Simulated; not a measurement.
# Ni2F2CaP2, revPBE with spin-orbit coupling: a self-consistent calculation at fixed positions

Program: an electronic-structure code (development build), plane waves with its own PAW datasets. The cell is a known structure type with other elements put in, at an estimated volume. It was generated, and needn't be a real material.

## Input

Lengths are in Å, energies in eV and positions fractional. Keys for the starting density, mixing and convergence are left out.

```yaml
crystal:
  lattice:
    - [2.585479, 4.478179, 0.0]
    - [-2.585479, 4.478179, 0.0]
    - [0.0, 0.0, 7.65661]
  atoms:
    - { symbol: Ni, position: [0.6667, 0.6666, 0.7], spin: 2, spin_axis: [0.0, 0.0, 1.0] }
    - { symbol: Ni, position: [0.3333, 0.3334, 0.3], spin: 2, spin_axis: [0.0, 0.0, 1.0] }
    - { symbol: F, position: [0.6667, 0.6666, 0.45] }
    - { symbol: F, position: [0.3333, 0.3334, 0.55] }
    - { symbol: Ca, position: [0.0, 0.0, 0.0] }
    - { symbol: P, position: [0.6667, 0.6666, 0.25] }
    - { symbol: P, position: [0.3333, 0.3334, 0.75] }
kpoints:
  mp_grid: { grid: [4, 4, 3], shift: [0.0, 0.0, 0.0] }
magnetization:
  noncollinear: true
  spin_orbit: true
scf:
  occupations: { method: fermi_dirac }
hamiltonian:
  pseudopotentials: { kind: paw_fr }
  xc: revpbe
basis:
  ecutwfc: 420
```

## Result

- Free energy: -16637.1581 eV per cell, -2376.7369 eV per atom (its zero depends on the PAW datasets)
- Energy extrapolated to zero smearing: -16637.0296 eV per cell
- Valence electrons: 70
- k-points at the start of the run: 17
- Spin: spinor wavefunctions
- Total spin moment of the cell: about (0.0, 0.0, 1.6) μB

Electrons near each atom are the smooth valence density's integral over a sphere (radii in Å: Ni 1.38, F 0.96, Ca 1.40, P 1.39). The spheres may overlap, only waves up to 11 Å⁻¹ are summed, and the values aren't ionic charges. The spin moments are the program's own, under a smooth weight round each atom that overlaps its neighbours', so an atom can show some of a neighbour's spin and they needn't add up to the total.

| Atom | Electrons | Spin moment (x, y, z), μB |
|---|---|---|
| Ni 1 | 17.18 | 0.00, 0.00, 0.73 |
| Ni 2 | 17.18 | 0.00, 0.00, 0.73 |
| F 3 | 6.91 | 0.00, 0.00, 0.06 |
| F 4 | 6.91 | 0.00, 0.00, 0.06 |
| Ca 5 | 8.20 | 0.00, 0.00, 0.00 |
| P 6 | 5.62 | 0.00, 0.00, 0.04 |
| P 7 | 5.62 | 0.00, 0.00, 0.04 |

Long-wave Fourier components of the smooth valence density, as its integral over the cell times exp(-iG·r), in electrons:

| h k l | d, Å | Re | Im |
|---|---|---|---|
| 0 0 1 | 7.657 | -14.4 | 0.00 |
| 0 1 0 | 4.478 | -17.8 | 0.00 |
| 1 0 0 | 4.478 | -17.8 | 0.00 |
| 1 1 0 | 4.478 | -17.8 | 0.00 |
| 0 1 1 | 3.866 | -0.24 | 0.00 |
| 0 1 -1 | 3.866 | 33.8 | 0.00 |
| 1 0 1 | 3.866 | -0.25 | 0.00 |
| 1 0 -1 | 3.866 | 33.8 | 0.00 |
| 1 1 1 | 3.866 | 33.8 | 0.00 |
| 1 1 -1 | 3.866 | -0.25 | 0.00 |
| 0 0 2 | 3.828 | -13.8 | 0.00 |
| 0 1 2 | 2.910 | 22.0 | 0.00 |
| 0 1 -2 | 2.910 | 5.26 | 0.00 |
| 1 0 2 | 2.910 | 22.0 | 0.00 |

This state isn't known to be the ground state.
